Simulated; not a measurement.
# Ba2Hg, r2SCAN: a self-consistent calculation at fixed positions

Program: an electronic-structure code (development build), plane waves with its own PAW datasets. The cell matches entry 1542139 of the Crystallography Open Database, at 1.006 times its volume per atom.

## Input

Lengths are in Å, energies in eV and positions fractional. Keys for the starting density, mixing and convergence are left out.

```yaml
crystal:
  lattice:
    - [0.0, 4.207918, 0.0]
    - [4.207918, 0.0, 0.0]
    - [2.103959, 2.103959, -7.609318]
  atoms:
    - { symbol: Ba, position: [0.37, 0.37, 0.26] }
    - { symbol: Ba, position: [0.63, 0.63, 0.74] }
    - { symbol: Hg, position: [0.0, 0.0, 0.0] }
kpoints:
  mp_grid: { grid: [5, 5, 3], shift: [0.0, 0.0, 0.0] }
magnetization:
  spin_polarized: false
scf:
  occupations: { method: fermi_dirac, width: 0.0112 }
  lower_state_search: "off"
hamiltonian:
  pseudopotentials: { kind: paw }
  xc: r2scan
basis:
  ecutwfc: 500
```

## Result

- Free energy: -25758.0279 eV per cell, -8586.0093 eV per atom (its zero depends on the PAW datasets)
- Energy extrapolated to zero smearing: -25758.0259 eV per cell
- Valence electrons: 40
- k-points at the start of the run: 24
- Spin: not polarised

Electrons near each atom are the smooth valence density's integral over a sphere (radii in Å: Ba 1.40, Hg 1.40). The spheres may overlap, only waves up to 11 Å⁻¹ are summed, and the values aren't ionic charges.

| Atom | Electrons |
|---|---|
| Ba 1 | 7.34 |
| Ba 2 | 7.34 |
| Hg 3 | 18.61 |

Long-wave Fourier components of the smooth valence density, as its integral over the cell times exp(-iG·r), in electrons:

| h k l | d, Å | Re | Im |
|---|---|---|---|
| 0 0 1 | 7.609 | 17.5 | 0.00 |
| 0 1 0 | 4.056 | 8.25 | 0.00 |
| 0 1 1 | 4.056 | 8.25 | 0.00 |
| 1 0 0 | 4.056 | 8.25 | 0.00 |
| 1 0 1 | 4.056 | 8.25 | 0.00 |
| 0 0 2 | 3.805 | 5.23 | 0.00 |
| 0 1 2 | 3.239 | 19.1 | 0.00 |
| 0 1 -1 | 3.239 | 19.1 | 0.00 |
| 1 0 2 | 3.239 | 19.1 | 0.00 |
| 1 0 -1 | 3.239 | 19.1 | 0.00 |
| 1 1 1 | 2.975 | 19.2 | 0.00 |
| 1 -1 0 | 2.975 | 19.2 | 0.00 |
| 1 1 0 | 2.771 | 11.1 | 0.00 |
| 1 1 2 | 2.771 | 11.1 | 0.00 |

This state isn't known to be the ground state.
